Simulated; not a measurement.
# Sr8O7N, PBE: a self-consistent calculation at fixed positions

Program: an electronic-structure code (development build), plane waves with its own PAW datasets. The cell is a crystal's, with a point defect. It was generated, and needn't be a real material.

## Input

Lengths are in Å, energies in eV and positions fractional. Keys for the starting density, mixing and convergence are left out.

```yaml
crystal:
  lattice:
    - [0.0, 5.17461919, 5.17461919]
    - [5.17461919, 0.0, 5.17461919]
    - [5.17461919, 5.17461919, 0.0]
  atoms:
    - { symbol: Sr, position: [0.0, 0.0, 0.0] }
    - { symbol: Sr, position: [0.997718868, 0.997718868, 0.502281132] }
    - { symbol: Sr, position: [0.997718868, 0.502281132, 0.997718868] }
    - { symbol: Sr, position: [0.997718868, 0.502281132, 0.502281132] }
    - { symbol: Sr, position: [0.502281132, 0.997718868, 0.997718868] }
    - { symbol: Sr, position: [0.502281132, 0.997718868, 0.502281132] }
    - { symbol: Sr, position: [0.502281132, 0.502281132, 0.997718868] }
    - { symbol: Sr, position: [0.5, 0.5, 0.5] }
    - { symbol: O, position: [0.25, 0.25, 0.25] }
    - { symbol: O, position: [0.25, 0.25, 0.75] }
    - { symbol: O, position: [0.25, 0.75, 0.25] }
    - { symbol: O, position: [0.25, 0.75, 0.75] }
    - { symbol: O, position: [0.75, 0.25, 0.25] }
    - { symbol: O, position: [0.75, 0.25, 0.75] }
    - { symbol: O, position: [0.75, 0.75, 0.25] }
    - { symbol: "N", position: [0.75, 0.75, 0.75], spin: 1.0 }
kpoints:
  mp_grid: { grid: [3, 3, 3], shift: [0.0, 0.0, 0.0] }
magnetization:
  spin_polarized: true
scf:
  occupations: { method: fermi_dirac }
hamiltonian:
  pseudopotentials: { kind: paw }
  xc: pbe
basis:
  ecutwfc: 420
```

## Result

- Free energy: -32730.3863 eV per cell, -2045.6491 eV per atom (its zero depends on the PAW datasets)
- Energy extrapolated to zero smearing: -32730.3050 eV per cell
- Valence electrons: 127
- k-points at the start of the run: 4
- Spin: collinear
- Total spin moment of the cell: about 1.0 μB

Electrons near each atom are the smooth valence density's integral over a sphere (radii in Å: Sr 1.40, O 0.95, N 1.02). The spheres may overlap, only waves up to 11 Å⁻¹ are summed, and the values aren't ionic charges. The spin moments are the program's own, from other spheres that don't overlap.

| Atom | Electrons | Spin moment, μB |
|---|---|---|
| Sr 1 | 8.14 | 0.00 |
| Sr 2 | 8.16 | 0.01 |
| Sr 3 | 8.16 | 0.01 |
| Sr 4 | 8.16 | 0.01 |
| Sr 5 | 8.16 | 0.01 |
| Sr 6 | 8.16 | 0.01 |
| Sr 7 | 8.16 | 0.01 |
| Sr 8 | 8.14 | 0.00 |
| O 9 | 5.59 | 0.11 |
| O 10 | 5.62 | 0.01 |
| O 11 | 5.62 | 0.01 |
| O 12 | 5.62 | 0.01 |
| O 13 | 5.62 | 0.01 |
| O 14 | 5.62 | 0.01 |
| O 15 | 5.62 | 0.01 |
| N 16 | 4.67 | 0.68 |

Long-wave Fourier components of the smooth valence density, as its integral over the cell times exp(-iG·r), in electrons:

| h k l | d, Å | Re | Im |
|---|---|---|---|
| 0 0 1 | 5.975 | 0.00 | -0.36 |
| 0 1 0 | 5.975 | 0.00 | -0.36 |
| 1 0 0 | 5.975 | 0.00 | -0.36 |
| 1 1 1 | 5.975 | 0.00 | 0.36 |
| 0 1 1 | 5.175 | 1.07 | 0.00 |
| 1 0 1 | 5.175 | 1.07 | 0.00 |
| 1 1 0 | 5.175 | 1.07 | 0.00 |
| 0 1 -1 | 3.659 | -1.11 | 0.00 |
| 1 0 -1 | 3.659 | -1.11 | 0.00 |
| 1 1 2 | 3.659 | -1.11 | 0.00 |
| 1 2 1 | 3.659 | -1.11 | 0.00 |
| 1 -1 0 | 3.659 | -1.11 | 0.00 |
| 2 1 1 | 3.659 | -1.11 | 0.00 |
| 0 1 2 | 3.120 | 0.00 | 1.22 |

This state isn't known to be the ground state.
